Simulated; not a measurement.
# AuBr, HSE06: a self-consistent calculation at fixed positions

Program: an electronic-structure code (development build), plane waves with its own PAW datasets. The cell is a known structure type with other elements put in, then strained and with its atoms displaced. It was generated, and needn't be a real material.

## Input

Lengths are in Å, energies in eV and positions fractional. Keys for the starting density, mixing and convergence are left out.

```yaml
crystal:
  lattice:
    - [-0.028505, 2.827741, 2.89832]
    - [2.871678, -0.014676, 2.884491]
    - [2.874013, 2.816248, -0.017012]
  atoms:
    - { symbol: Au, position: [0.973522, 0.986133, 0.99268] }
    - { symbol: Br, position: [0.567549, 0.499994, 0.489661] }
kpoints:
  mp_grid: { grid: [3, 3, 3], shift: [0, 0, 0] }
magnetization:
  spin_polarized: false
scf:
  occupations: { method: fermi_dirac }
hamiltonian:
  pseudopotentials: { kind: paw }
  xc: hse06
basis:
  ecutwfc: 420
```

## Result

The hybrid ran on the mesh above. Its free energy and density were then corrected to a 5×5×5 mesh, by adding the change that a PBE run showed between the two meshes.

- Free energy: -15936.8183 eV per cell, -7968.4092 eV per atom (its zero depends on the PAW datasets)
- Valence electrons: 26
- k-points at the start of the run: 14
- Spin: not polarised

Electrons near each atom are the smooth valence density's integral over a sphere (radii in Å: Au 1.40, Br 1.40). The spheres may overlap, only waves up to 11 Å⁻¹ are summed, and the values aren't ionic charges.

| Atom | Electrons |
|---|---|
| Au 1 | 17.72 |
| Br 2 | 6.13 |

Long-wave Fourier components of the smooth valence density, as its integral over the cell times exp(-iG·r), in electrons:

| h k l | d, Å | Re | Im |
|---|---|---|---|
| 1 0 0 | 3.336 | 9.56 | 3.53 |
| 0 0 1 | 3.318 | 9.40 | 0.37 |
| 0 1 0 | 3.316 | 9.36 | 1.11 |
| 1 1 1 | 3.293 | 9.03 | 4.92 |
| 1 1 0 | 2.900 | 13.4 | 1.82 |
| 0 1 1 | 2.887 | 13.8 | 1.68 |
| 1 0 1 | 2.829 | 13.3 | 1.51 |
| 1 0 -1 | 2.057 | 8.22 | 0.51 |
| 1 2 1 | 2.035 | 7.59 | 2.51 |
| 1 -1 0 | 2.030 | 8.07 | 0.26 |
| 0 1 -1 | 2.026 | 8.15 | 0.25 |
| 2 1 1 | 2.024 | 7.09 | 2.74 |
| 1 1 2 | 2.011 | 7.54 | 2.24 |
| 2 1 0 | 1.750 | 4.92 | 2.44 |

This state isn't known to be the ground state.
